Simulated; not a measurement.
# C4K2Cu2, PBE: a self-consistent calculation at fixed positions

Program: an electronic-structure code (development build), plane waves with its own PAW datasets. The cell is a slab in vacuum. It was generated, and needn't be a real material.

## Input

Lengths are in Å, energies in eV and positions fractional. Keys for the starting density, mixing and convergence are left out.

```yaml
crystal:
  lattice:
    - [4.887015, 0.0, 0.0]
    - [-0.222858, -5.061134, 0.0]
    - [0.0, 0.0, 17.307996]
  atoms:
    - { symbol: C, position: [0.486372, 0.122089, 0.051308] }
    - { symbol: C, position: [0.074407, 0.483395, 0.268249] }
    - { symbol: C, position: [0.483598, 0.879718, 0.053226] }
    - { symbol: C, position: [0.8289, 0.50274, 0.26908] }
    - { symbol: K, position: [0.94771, 0.003501, 0.378833] }
    - { symbol: K, position: [0.978502, 0.987752, 0.159964] }
    - { symbol: Cu, position: [0.465048, 0.47268, 0.274585] }
    - { symbol: Cu, position: [0.472961, 0.492145, 0.051029] }
kpoints:
  mp_grid: { grid: [4, 4, 1], shift: [0.5, 0.5, 0.0] }
magnetization:
  spin_polarized: false
scf:
  occupations: { method: fermi_dirac }
  lower_state_search: "off"
hamiltonian:
  pseudopotentials: { kind: paw }
  xc: pbe
basis:
  ecutwfc: 420
```

## Result

- Free energy: -17325.5098 eV per cell, -2165.6887 eV per atom (its zero depends on the PAW datasets)
- Energy extrapolated to zero smearing: -17325.4579 eV per cell
- Valence electrons: 72
- k-points at the start of the run: 8
- Spin: not polarised

Electrons near each atom are the smooth valence density's integral over a sphere (radii in Å: C 1.06, K 1.40, Cu 1.40). The spheres may overlap, only waves up to 11 Å⁻¹ are summed, and the values aren't ionic charges.

| Atom | Electrons |
|---|---|
| C 1 | 4.31 |
| C 2 | 4.37 |
| C 3 | 4.26 |
| C 4 | 4.49 |
| K 5 | 7.78 |
| K 6 | 7.80 |
| Cu 7 | 18.96 |
| Cu 8 | 18.69 |

Long-wave Fourier components of the smooth valence density, as its integral over the cell times exp(-iG·r), in electrons:

| h k l | d, Å | Re | Im |
|---|---|---|---|
| 0 0 1 | 17.308 | 20.2 | -48.3 |
| 0 0 2 | 8.654 | -7.24 | -7.52 |
| 0 0 3 | 5.769 | 21.8 | -4.35 |
| 0 1 0 | 5.061 | -21.9 | -3.71 |
| 1 0 0 | 4.882 | -22.1 | -2.62 |
| 0 1 1 | 4.858 | -12.3 | 16.6 |
| 0 1 -1 | 4.858 | -6.17 | -16.5 |
| 1 0 1 | 4.699 | -22.0 | 5.09 |
| 1 0 -1 | 4.699 | -19.9 | -13.0 |
| 0 1 2 | 4.369 | 10.8 | 3.16 |
| 0 1 -2 | 4.369 | 8.63 | 0.90 |
| 0 0 4 | 4.327 | 14.6 | -28.8 |
| 1 0 2 | 4.252 | -11.8 | 9.10 |
| 1 0 -2 | 4.252 | -6.66 | -10.8 |

This state isn't known to be the ground state.
